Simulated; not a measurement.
# Ca2H2O8, r2SCAN: a self-consistent calculation at fixed positions

Program: an electronic-structure code (development build), plane waves with its own PAW datasets. The cell is a known structure type with other elements put in, at an estimated volume. It was generated, and needn't be a real material.

## Input

Lengths are in Å, energies in eV and positions fractional. Keys for the starting density, mixing and convergence are left out.

```yaml
crystal:
  lattice:
    - [0.0, 4.996519, 0.0]
    - [4.996519, 0.0, 0.0]
    - [2.49826, 2.49826, -5.419607]
  atoms:
    - { symbol: Ca, position: [0.875, 0.625, 0.75] }
    - { symbol: Ca, position: [0.125, 0.375, 0.25] }
    - { symbol: H, position: [0.375, 0.125, 0.75] }
    - { symbol: H, position: [0.625, 0.875, 0.25] }
    - { symbol: O, position: [0.2192, 0.3613, 0.5788] }
    - { symbol: O, position: [0.8613, 0.202, 0.0788] }
    - { symbol: O, position: [0.702, 0.0599, 0.5788] }
    - { symbol: O, position: [0.5599, 0.7192, 0.0788] }
    - { symbol: O, position: [0.7808, 0.6387, 0.4212] }
    - { symbol: O, position: [0.1387, 0.798, 0.9212] }
    - { symbol: O, position: [0.298, 0.9401, 0.4212] }
    - { symbol: O, position: [0.4401, 0.2808, 0.9212] }
kpoints:
  mp_grid: { grid: [4, 4, 4], shift: [0.0, 0.0, 0.5] }
magnetization:
  spin_polarized: false
scf:
  occupations: { method: gaussian, width: 0.265 }
  lower_state_search: "off"
hamiltonian:
  pseudopotentials: { kind: paw }
  xc: r2scan
basis:
  ecutwfc: 500
```

## Result

- Free energy: -8198.9825 eV per cell, -683.2485 eV per atom (its zero depends on the PAW datasets)
- Energy extrapolated to zero smearing: -8198.6509 eV per cell
- Valence electrons: 70
- k-points at the start of the run: 12
- Spin: not polarised

Electrons near each atom are the smooth valence density's integral over a sphere (radii in Å: Ca 1.40, H 0.66, O 0.95). The spheres may overlap, only waves up to 11 Å⁻¹ are summed, and the values aren't ionic charges.

| Atom | Electrons |
|---|---|
| Ca 1 | 8.69 |
| Ca 2 | 8.69 |
| H 3 | 0.37 |
| H 4 | 0.37 |
| O 5 | 5.29 |
| O 6 | 5.29 |
| O 7 | 5.29 |
| O 8 | 5.29 |
| O 9 | 5.29 |
| O 10 | 5.29 |
| O 11 | 5.29 |
| O 12 | 5.29 |

Long-wave Fourier components of the smooth valence density, as its integral over the cell times exp(-iG·r), in electrons:

| h k l | d, Å | Re | Im |
|---|---|---|---|
| 0 1 1 | 4.538 | -5.37 | 0.00 |
| 1 0 0 | 4.538 | 5.37 | 0.00 |
| 1 0 1 | 4.538 | -5.37 | 0.00 |
| 0 1 0 | 4.538 | -5.37 | 0.00 |
| 1 1 0 | 2.960 | -12.6 | 0.00 |
| 1 1 2 | 2.960 | 12.6 | 0.00 |
| 1 -1 1 | 2.960 | 12.6 | 0.00 |
| 1 -1 -1 | 2.960 | -12.6 | 0.00 |
| 0 1 2 | 2.928 | 1.19 | 0.00 |
| 1 0 2 | 2.928 | -1.19 | 0.00 |
| 1 0 -1 | 2.928 | 1.19 | 0.00 |
| 0 1 -1 | 2.928 | 1.19 | 0.00 |
| 0 0 2 | 2.710 | 6.60 | 0.00 |
| 0 2 1 | 2.498 | -9.35 | 0.00 |

This state isn't known to be the ground state.
